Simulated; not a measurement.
# Ga8La4Li4, a composed functional: a self-consistent calculation at fixed positions

Program: an electronic-structure code (development build), plane waves with its own PAW datasets. The cell is a known structure type with other elements put in, at an estimated volume. It was generated, and needn't be a real material.

## Input

Lengths are in Å, energies in eV and positions fractional. Keys for the starting density, mixing and convergence are left out.

```yaml
crystal:
  lattice:
    - [7.760039, 0.0, 0.0]
    - [0.0, 3.964837, 0.0]
    - [0.0, 0.0, 10.763481]
  atoms:
    - { symbol: Ga, position: [0.21739, 0.25, 0.07] }
    - { symbol: Ga, position: [0.28261, 0.75, 0.57] }
    - { symbol: Ga, position: [0.71739, 0.25, 0.43] }
    - { symbol: Ga, position: [0.78261, 0.75, 0.93] }
    - { symbol: Ga, position: [0.15898, 0.25, 0.68103] }
    - { symbol: Ga, position: [0.34102, 0.75, 0.18103] }
    - { symbol: Ga, position: [0.65898, 0.25, 0.81897] }
    - { symbol: Ga, position: [0.84102, 0.75, 0.31897] }
    - { symbol: La, position: [0.14121, 0.25, 0.36643] }
    - { symbol: La, position: [0.35879, 0.75, 0.86643] }
    - { symbol: La, position: [0.64121, 0.25, 0.13357] }
    - { symbol: La, position: [0.85879, 0.75, 0.63357] }
    - { symbol: Li, position: [0.4941, 0.25, 0.6134] }
    - { symbol: Li, position: [0.0059, 0.75, 0.1134] }
    - { symbol: Li, position: [0.9941, 0.25, 0.8866] }
    - { symbol: Li, position: [0.5059, 0.75, 0.3866] }
kpoints:
  mp_grid: { grid: [3, 5, 2], shift: [0.5, 0.0, 0.5] }
magnetization:
  spin_polarized: false
scf:
  occupations: { method: fermi_dirac }
  lower_state_search: "off"
hamiltonian:
  pseudopotentials: { kind: paw }
  xc: { exchange: { slater: 0.55, b88: 0.45 }, correlation: lyp }
basis:
  ecutwfc: 420
```

## Result

- Free energy: -55124.9797 eV per cell, -3445.3112 eV per atom (its zero depends on the PAW datasets)
- Energy extrapolated to zero smearing: -55124.7958 eV per cell
- Valence electrons: 160
- k-points at the start of the run: 6
- Spin: not polarised

Electrons near each atom are the smooth valence density's integral over a sphere (radii in Å: Ga 1.40, La 1.40, Li 1.40). The spheres may overlap, only waves up to 11 Å⁻¹ are summed, and the values aren't ionic charges.

| Atom | Electrons |
|---|---|
| Ga 1 | 12.17 |
| Ga 2 | 12.17 |
| Ga 3 | 12.17 |
| Ga 4 | 12.17 |
| Ga 5 | 12.22 |
| Ga 6 | 12.22 |
| Ga 7 | 12.22 |
| Ga 8 | 12.22 |
| La 9 | 8.24 |
| La 10 | 8.24 |
| La 11 | 8.24 |
| La 12 | 8.24 |
| Li 13 | 2.93 |
| Li 14 | 2.93 |
| Li 15 | 2.93 |
| Li 16 | 2.93 |

Long-wave Fourier components of the smooth valence density, as its integral over the cell times exp(-iG·r), in electrons:

| h k l | d, Å | Re | Im |
|---|---|---|---|
| 1 0 1 | 6.295 | -8.48 | 0.00 |
| 1 0 -1 | 6.295 | -8.48 | 0.00 |
| 0 0 2 | 5.382 | -2.32 | 0.00 |
| 1 0 2 | 4.422 | -40.4 | 0.00 |
| 1 0 -2 | 4.422 | 40.4 | 0.00 |
| 2 0 0 | 3.880 | -50.9 | 0.00 |
| 0 1 1 | 3.720 | 9.02 | 0.00 |
| 0 1 -1 | 3.720 | -9.02 | 0.00 |
| 2 0 1 | 3.650 | 10.4 | 0.00 |
| 2 0 -1 | 3.650 | -10.4 | 0.00 |
| 1 1 1 | 3.355 | -10.7 | 0.00 |
| 1 1 -1 | 3.355 | -10.7 | 0.00 |
| 1 -1 1 | 3.355 | 10.7 | 0.00 |
| 1 -1 -1 | 3.355 | 10.7 | 0.00 |

This state isn't known to be the ground state.
